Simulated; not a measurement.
# CdTe, a composed functional: a self-consistent calculation at fixed positions

Program: an electronic-structure code (development build), plane waves with its own PAW datasets. The cell is a known structure type with other elements put in, then strained and with its atoms displaced. It was generated, and needn't be a real material.

## Input

Lengths are in Å, energies in eV and positions fractional. Keys for the starting density, mixing and convergence are left out.

```yaml
crystal:
  lattice:
    - [-0.02596, 3.25961, 3.255832]
    - [3.21496, 0.008272, 3.2216]
    - [3.225856, 3.236275, -0.002625]
  atoms:
    - { symbol: Cd, position: [0.963044, 0.04932, 0.013405] }
    - { symbol: Te, position: [0.48219, 0.550715, 0.541364] }
kpoints:
  mp_grid: { grid: [5, 5, 5], shift: [0.5, 0.0, 0.5] }
magnetization:
  spin_polarized: false
scf:
  occupations: { method: fermi_dirac }
  lower_state_search: "off"
hamiltonian:
  pseudopotentials: { kind: paw }
  xc: { exchange: { b88: 0.33, rpbe: 0.67 }, correlation: pbesol }
basis:
  ecutwfc: 420
```

## Result

- Free energy: -15278.7068 eV per cell, -7639.3534 eV per atom (its zero depends on the PAW datasets)
- Energy extrapolated to zero smearing: -15278.6941 eV per cell
- Valence electrons: 36
- k-points at the start of the run: 63
- Spin: not polarised

Electrons near each atom are the smooth valence density's integral over a sphere (radii in Å: Cd 1.40, Te 1.40). The spheres may overlap, only waves up to 11 Å⁻¹ are summed, and the values aren't ionic charges.

| Atom | Electrons |
|---|---|
| Cd 1 | 18.49 |
| Te 2 | 14.04 |

Long-wave Fourier components of the smooth valence density, as its integral over the cell times exp(-iG·r), in electrons:

| h k l | d, Å | Re | Im |
|---|---|---|---|
| 1 0 0 | 3.772 | 3.73 | 2.27 |
| 0 0 1 | 3.736 | 4.40 | 1.59 |
| 1 1 1 | 3.732 | 5.08 | 2.57 |
| 0 1 0 | 3.720 | 3.91 | -1.15 |
| 1 0 1 | 3.244 | 23.8 | 0.62 |
| 1 1 0 | 3.240 | 23.8 | -3.14 |
| 0 1 1 | 3.233 | 21.3 | -10.8 |
| 2 1 1 | 2.303 | 17.5 | -1.70 |
| 1 0 -1 | 2.302 | 16.9 | 5.95 |
| 1 -1 0 | 2.295 | 15.7 | 8.54 |
| 1 1 2 | 2.285 | 15.7 | -7.30 |
| 0 1 -1 | 2.281 | 17.5 | -2.82 |
| 1 2 1 | 2.276 | 14.5 | -9.83 |
| 2 1 0 | 1.966 | 3.20 | 1.95 |

This state isn't known to be the ground state.
